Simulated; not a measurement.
# Cl12Hf2Fe2, PBE: a self-consistent calculation at fixed positions

Program: an electronic-structure code (development build), plane waves with its own PAW datasets. The cell is disordered. It was generated, and needn't be a real material.

## Input

Lengths are in Å, energies in eV and positions fractional. Keys for the starting density, mixing and convergence are left out.

```yaml
crystal:
  lattice:
    - [8.576488, -0.39712, -0.122175]
    - [0.956827, 7.911302, 1.539026]
    - [0.522739, -0.238286, 5.887033]
  atoms:
    - { symbol: Cl, position: [0.351693, 0.56738, 0.441392] }
    - { symbol: Cl, position: [0.275417, 0.080886, 0.127589] }
    - { symbol: Cl, position: [0.257645, 0.279086, 0.720006] }
    - { symbol: Cl, position: [0.172536, 0.365553, 0.278426] }
    - { symbol: Cl, position: [0.018252, 0.077251, 0.902489] }
    - { symbol: Cl, position: [0.040965, 0.678013, 0.273197] }
    - { symbol: Cl, position: [0.691431, 0.010565, 0.275204] }
    - { symbol: Cl, position: [0.478918, 0.238328, 0.393893] }
    - { symbol: Cl, position: [0.77088, 0.68241, 0.058885] }
    - { symbol: Cl, position: [0.765154, 0.274562, 0.828781] }
    - { symbol: Cl, position: [0.007959, 0.477488, 0.704067] }
    - { symbol: Cl, position: [0.481591, 0.826647, 0.156396] }
    - { symbol: Hf, position: [0.469141, 0.497809, 0.94369] }
    - { symbol: Hf, position: [0.320466, 0.904471, 0.651968] }
    - { symbol: Fe, position: [0.742497, 0.689067, 0.558952] }
    - { symbol: Fe, position: [0.981252, 0.085345, 0.414492] }
kpoints:
  mp_grid: { grid: [2, 3, 3], shift: [0.5, 0.5, 0.0] }
magnetization:
  spin_polarized: false
scf:
  occupations: { method: fermi_dirac }
  lower_state_search: "off"
hamiltonian:
  pseudopotentials: { kind: paw }
  xc: pbe
basis:
  ecutwfc: 420
```

## Result

- Free energy: -53345.7533 eV per cell, -3334.1096 eV per atom (its zero depends on the PAW datasets)
- Energy extrapolated to zero smearing: -53345.2109 eV per cell
- Valence electrons: 168
- k-points at the start of the run: 9
- Spin: not polarised

Electrons near each atom are the smooth valence density's integral over a sphere (radii in Å: Cl 1.28, Hf 1.40, Fe 1.40). The spheres may overlap, only waves up to 11 Å⁻¹ are summed, and the values aren't ionic charges.

| Atom | Electrons |
|---|---|
| Cl 1 | 6.13 |
| Cl 2 | 6.10 |
| Cl 3 | 6.14 |
| Cl 4 | 6.10 |
| Cl 5 | 6.09 |
| Cl 6 | 6.04 |
| Cl 7 | 6.06 |
| Cl 8 | 6.11 |
| Cl 9 | 6.04 |
| Cl 10 | 6.05 |
| Cl 11 | 6.06 |
| Cl 12 | 6.11 |
| Hf 13 | 23.30 |
| Hf 14 | 23.32 |
| Fe 15 | 14.70 |
| Fe 16 | 14.69 |

Long-wave Fourier components of the smooth valence density, as its integral over the cell times exp(-iG·r), in electrons:

| h k l | d, Å | Re | Im |
|---|---|---|---|
| 1 0 0 | 8.547 | -16.4 | -18.6 |
| 0 1 0 | 7.998 | 0.12 | 8.25 |
| 1 1 0 | 6.019 | 8.83 | -23.9 |
| 0 0 1 | 5.826 | -12.7 | 9.90 |
| 1 -1 0 | 5.676 | 27.9 | 2.69 |
| 0 1 1 | 5.102 | -27.7 | -16.6 |
| 1 0 1 | 4.969 | -10.2 | -7.90 |
| 1 0 -1 | 4.673 | -27.3 | 12.2 |
| 1 1 1 | 4.576 | 41.0 | 16.1 |
| 0 1 -1 | 4.395 | -18.6 | -1.37 |
| 2 0 0 | 4.274 | 2.28 | 25.2 |
| 1 -1 -1 | 4.208 | -0.28 | 9.73 |
| 0 2 0 | 3.999 | 18.5 | -8.20 |
| 1 -1 1 | 3.937 | 25.5 | -4.43 |

This state isn't known to be the ground state.
